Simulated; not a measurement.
# Sb2Co2LuYb, RPBE: a self-consistent calculation at fixed positions

Program: an electronic-structure code (development build), plane waves with its own PAW datasets. The cell is a crystal's, with a point defect. It was generated, and needn't be a real material.

## Input

Lengths are in Å, energies in eV and positions fractional. Keys for the starting density, mixing and convergence are left out.

```yaml
crystal:
  lattice:
    - [2.212101, 3.831596, 0.054281]
    - [-2.24479, 3.850469, 0.053339]
    - [0.001607, 0.105915, 7.622213]
  atoms:
    - { symbol: Sb, position: [0.389762, 0.269759, 0.765598] }
    - { symbol: Sb, position: [0.635812, 0.705425, 0.230265] }
    - { symbol: Co, position: [0.374625, 0.334713, 0.277242], spin: 3, spin_axis: [1.0, 0.0, 0.0] }
    - { symbol: Co, position: [0.60323, 0.68817, 0.75112], spin: 3, spin_axis: [-0.5, 0.86602, 0.0] }
    - { symbol: Lu, position: [0.964059, 0.987425, 0.024767] }
    - { symbol: Yb, position: [0.928081, 0.014148, 0.48421], spin: 1, spin_axis: [-0.49999, -0.86603, 0.0] }
kpoints:
  mp_grid: { grid: [5, 5, 3], shift: [0.0, 0.0, 0.5] }
magnetization:
  noncollinear: true
  spin_orbit: false
scf:
  occupations: { method: fermi_dirac }
hamiltonian:
  pseudopotentials: { kind: paw }
  xc: rpbe
basis:
  ecutwfc: 420
```

## Result

- Free energy: -51801.5159 eV per cell, -8633.5860 eV per atom (its zero depends on the PAW datasets)
- Energy extrapolated to zero smearing: -51801.3804 eV per cell
- Valence electrons: 113
- k-points at the start of the run: 38
- Spin: spinor wavefunctions
- Total spin moment of the cell: about (0.0, 2.2, 0.0) μB

Electrons near each atom are the smooth valence density's integral over a sphere (radii in Å: Sb 1.40, Co 1.39, Lu 1.40, Yb 1.40). The spheres may overlap, only waves up to 11 Å⁻¹ are summed, and the values aren't ionic charges. The spin moments are the program's own, under a smooth weight round each atom that overlaps its neighbours', so an atom can show some of a neighbour's spin and they needn't add up to the total.

| Atom | Electrons | Spin moment (x, y, z), μB |
|---|---|---|
| Sb 1 | 13.38 | 0.00, 0.04, 0.00 |
| Sb 2 | 13.41 | 0.00, 0.04, 0.00 |
| Co 3 | 16.72 | -0.01, 0.72, 0.00 |
| Co 4 | 16.66 | -0.02, 1.12, 0.00 |
| Lu 5 | 22.86 | 0.00, -0.01, 0.00 |
| Yb 6 | 22.08 | 0.00, 0.20, 0.00 |

Long-wave Fourier components of the smooth valence density, as its integral over the cell times exp(-iG·r), in electrons:

| h k l | d, Å | Re | Im |
|---|---|---|---|
| 0 0 1 | 7.620 | 1.14 | -5.54 |
| 0 1 0 | 3.869 | 21.3 | 0.43 |
| 1 0 0 | 3.841 | -0.74 | 12.3 |
| 1 1 0 | 3.840 | 17.3 | 12.6 |
| 0 0 2 | 3.810 | -11.3 | 2.09 |
| 0 1 1 | 3.469 | -3.34 | 3.87 |
| 1 1 1 | 3.468 | 11.1 | -7.83 |
| 1 0 1 | 3.450 | -0.47 | -8.46 |
| 0 1 -1 | 3.431 | 5.95 | 6.75 |
| 1 0 -1 | 3.410 | 4.36 | 5.21 |
| 1 1 -1 | 3.391 | -10.6 | 1.17 |
| 1 1 2 | 2.743 | 37.2 | 7.88 |
| 0 1 2 | 2.733 | 51.4 | -4.80 |
| 1 0 2 | 2.725 | 62.5 | 4.99 |

This state isn't known to be the ground state.
